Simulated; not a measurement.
# O4C4H2Li2, PBE: a self-consistent calculation at fixed positions

Program: an electronic-structure code (development build), plane waves with its own PAW datasets. The cell comes from a database entry, at a slightly scaled volume.

## Input

Lengths are in Å, energies in eV and positions fractional. Keys for the starting density, mixing and convergence are left out.

```yaml
crystal:
  lattice:
    - [3.327843, 0.0, 0.0]
    - [0.964349, 4.81736, 0.0]
    - [0.439261, 1.64958, 7.249918]
  atoms:
    - { symbol: O, position: [0.89721, 0.81525, 0.71909] }
    - { symbol: O, position: [0.10279, 0.18475, 0.28091] }
    - { symbol: O, position: [0.59625, 0.27147, 0.64509] }
    - { symbol: O, position: [0.40375, 0.72853, 0.35491] }
    - { symbol: C, position: [0.7996, 0.06094, 0.75257] }
    - { symbol: C, position: [0.2004, 0.93906, 0.24743] }
    - { symbol: C, position: [0.9194, 0.10644, 0.93227] }
    - { symbol: C, position: [0.0806, 0.89356, 0.06773] }
    - { symbol: H, position: [0.860289, 0.321404, 0.94742] }
    - { symbol: H, position: [0.139711, 0.678596, 0.05258] }
    - { symbol: Li, position: [0.4499, 0.6788, 0.6228] }
    - { symbol: Li, position: [0.5501, 0.3212, 0.3772] }
kpoints:
  mp_grid: { grid: [6, 4, 3], shift: [0.0, 0.5, 0.0] }
magnetization:
  spin_polarized: false
scf:
  occupations: { method: fermi_dirac }
  lower_state_search: "off"
hamiltonian:
  pseudopotentials: { kind: paw }
  xc: pbe
basis:
  ecutwfc: 420
```

## Result

- Free energy: -3717.3835 eV per cell, -309.7820 eV per atom (its zero depends on the PAW datasets)
- Energy extrapolated to zero smearing: -3717.3835 eV per cell
- Valence electrons: 48
- k-points at the start of the run: 36
- Spin: not polarised

Electrons near each atom are the smooth valence density's integral over a sphere (radii in Å: O 0.95, C 1.06, H 0.66, Li 1.40). The spheres may overlap, only waves up to 11 Å⁻¹ are summed, and the values aren't ionic charges.

| Atom | Electrons |
|---|---|
| O 1 | 5.99 |
| O 2 | 5.99 |
| O 3 | 6.00 |
| O 4 | 6.00 |
| C 5 | 5.64 |
| C 6 | 5.64 |
| C 7 | 4.70 |
| C 8 | 4.70 |
| H 9 | 0.90 |
| H 10 | 0.90 |
| Li 11 | 3.52 |
| Li 12 | 3.52 |

Long-wave Fourier components of the smooth valence density, as its integral over the cell times exp(-iG·r), in electrons:

| h k l | d, Å | Re | Im |
|---|---|---|---|
| 0 0 1 | 7.250 | -4.62 | 0.00 |
| 0 1 0 | 4.697 | 10.6 | 0.00 |
| 0 1 1 | 4.414 | 5.47 | 0.00 |
| 0 0 2 | 3.625 | -11.7 | 0.00 |
| 0 1 -1 | 3.595 | 4.90 | 0.00 |
| 1 0 0 | 3.263 | 2.84 | 0.00 |
| 0 1 2 | 3.238 | -4.09 | 0.00 |
| 1 0 1 | 2.992 | -3.43 | 0.00 |
| 1 0 -1 | 2.959 | 23.9 | 0.00 |
| 1 1 0 | 2.953 | 14.3 | 0.00 |
| 1 1 1 | 2.893 | -14.5 | 0.00 |
| 0 1 -2 | 2.604 | -4.88 | 0.00 |
| 1 1 -1 | 2.599 | 12.3 | 0.00 |
| 1 1 2 | 2.482 | 8.00 | 0.00 |

This state isn't known to be the ground state.
